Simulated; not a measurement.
# F6CuSn, r2SCAN: a self-consistent calculation at fixed positions

Program: an electronic-structure code (development build), plane waves with its own PAW datasets. The cell is a known structure type with other elements put in, at an estimated volume. It was generated, and needn't be a real material.

## Input

Lengths are in Å, energies in eV and positions fractional. Keys for the starting density, mixing and convergence are left out.

```yaml
crystal:
  lattice:
    - [5.12504, 0.0, 0.0]
    - [-2.56252, 4.438418, 0.0]
    - [0.0, -2.958942, 4.603307]
  atoms:
    - { symbol: F, position: [0.421, 0.23, 0.249] }
    - { symbol: F, position: [0.019, 0.44, 0.249] }
    - { symbol: F, position: [0.809, 0.828, 0.249] }
    - { symbol: F, position: [0.579, 0.77, 0.751] }
    - { symbol: F, position: [0.981, 0.56, 0.751] }
    - { symbol: F, position: [0.191, 0.172, 0.751] }
    - { symbol: Cu, position: [0.5, 0.0, 0.5] }
    - { symbol: Sn, position: [0.0, 0.0, 0.0] }
kpoints:
  mp_grid: { grid: [4, 5, 4], shift: [0.0, 0.0, 0.5] }
magnetization:
  spin_polarized: false
scf:
  occupations: { method: fermi_dirac }
  lower_state_search: "off"
hamiltonian:
  pseudopotentials: { kind: paw }
  xc: r2scan
basis:
  ecutwfc: 500
```

## Result

- Free energy: -17527.4499 eV per cell, -2190.9312 eV per atom (its zero depends on the PAW datasets)
- Energy extrapolated to zero smearing: -17527.3378 eV per cell
- Valence electrons: 75
- k-points at the start of the run: 40
- Spin: not polarised

Electrons near each atom are the smooth valence density's integral over a sphere (radii in Å: F 0.96, Cu 1.40, Sn 1.40). The spheres may overlap, only waves up to 11 Å⁻¹ are summed, and the values aren't ionic charges.

| Atom | Electrons |
|---|---|
| F 1 | 6.72 |
| F 2 | 6.72 |
| F 3 | 6.72 |
| F 4 | 6.72 |
| F 5 | 6.72 |
| F 6 | 6.72 |
| Cu 7 | 17.56 |
| Sn 8 | 12.98 |

Long-wave Fourier components of the smooth valence density, as its integral over the cell times exp(-iG·r), in electrons:

| h k l | d, Å | Re | Im |
|---|---|---|---|
| 0 0 1 | 4.603 | -5.79 | 0.00 |
| 0 1 -1 | 4.226 | -0.15 | 0.00 |
| 1 0 0 | 4.226 | -0.15 | 0.00 |
| 1 -1 0 | 4.226 | -0.15 | 0.00 |
| 0 1 0 | 3.734 | 20.7 | 0.00 |
| 1 0 -1 | 3.734 | 20.7 | 0.00 |
| 1 -1 1 | 3.734 | 20.7 | 0.00 |
| 1 0 1 | 2.725 | 24.7 | 0.00 |
| 1 -1 -1 | 2.725 | 24.7 | 0.00 |
| 0 1 -2 | 2.725 | 24.7 | 0.00 |
| 1 1 -1 | 2.562 | 7.16 | 0.00 |
| 1 -2 1 | 2.562 | 7.16 | 0.00 |
| 2 -1 0 | 2.562 | 7.16 | 0.00 |
| 0 1 1 | 2.345 | -10.8 | 0.00 |

This state isn't known to be the ground state.
